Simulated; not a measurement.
# P2Cs2Mn2, r2SCAN: a self-consistent calculation at fixed positions

Program: an electronic-structure code (development build), plane waves with its own PAW datasets. The cell is a slab in vacuum. It was generated, and needn't be a real material.

## Input

Lengths are in Å, energies in eV and positions fractional. Keys for the starting density, mixing and convergence are left out.

```yaml
crystal:
  lattice:
    - [8.895574, 0.0, 0.0]
    - [-0.044545, -4.373324, 0.0]
    - [0.0, 0.0, 15.163739]
  atoms:
    - { symbol: P, position: [0.161645, 0.46868, 0.071549] }
    - { symbol: P, position: [0.85928, 0.99519, 0.219667] }
    - { symbol: Cs, position: [0.638149, 0.539526, 0.079288] }
    - { symbol: Cs, position: [0.349276, 0.989698, 0.219463] }
    - { symbol: Mn, position: [0.022769, 0.005577, 0.0837], spin: 4.5 }
    - { symbol: Mn, position: [0.031162, 0.553106, 0.217499], spin: 4.5 }
kpoints:
  mp_grid: { grid: [2, 4, 1], shift: [0.5, 0.5, 0.0] }
magnetization:
  spin_polarized: true
scf:
  occupations: { method: fermi_dirac }
hamiltonian:
  pseudopotentials: { kind: paw }
  xc: r2scan
basis:
  ecutwfc: 500
```

## Result

- Free energy: -20698.4005 eV per cell, -3449.7334 eV per atom (its zero depends on the PAW datasets)
- Energy extrapolated to zero smearing: -20698.3943 eV per cell
- Valence electrons: 58
- k-points at the start of the run: 4
- Spin: collinear
- Total spin moment of the cell: about 0.0 μB

Electrons near each atom are the smooth valence density's integral over a sphere (radii in Å: P 1.39, Cs 1.40, Mn 1.40). The spheres may overlap, only waves up to 11 Å⁻¹ are summed, and the values aren't ionic charges. The spin moments are the program's own, from other spheres that don't overlap.

| Atom | Electrons | Spin moment, μB |
|---|---|---|
| P 1 | 4.45 | 0.00 |
| P 2 | 4.35 | -0.01 |
| Cs 3 | 6.68 | -0.01 |
| Cs 4 | 6.69 | 0.02 |
| Mn 5 | 14.03 | -4.00 |
| Mn 6 | 13.95 | 4.08 |

Long-wave Fourier components of the smooth valence density, as the integral over the cell of the density times exp(-iG·r), in electrons:

| h k l | d, Å | Re | Im |
|---|---|---|---|
| 0 0 1 | 15.164 | 30.1 | -41.2 |
| 1 0 0 | 8.895 | 24.2 | -5.52 |
| 1 0 1 | 7.673 | 7.65 | -19.4 |
| 1 0 -1 | 7.673 | 17.3 | 16.2 |
| 0 0 2 | 7.582 | -10.1 | -31.8 |
| 1 0 2 | 5.770 | -7.42 | -10.7 |
| 1 0 -2 | 5.770 | -3.15 | 17.9 |
| 0 0 3 | 5.055 | -11.6 | -3.82 |
| 2 0 0 | 4.448 | 18.4 | -8.05 |
| 1 0 3 | 4.395 | -3.67 | 0.53 |
| 1 0 -3 | 4.395 | -9.30 | 3.49 |
| 0 1 0 | 4.373 | 0.85 | 4.64 |
| 2 0 1 | 4.268 | 7.71 | -22.8 |
| 2 0 -1 | 4.268 | 12.0 | 4.33 |

This state isn't known to be the ground state.
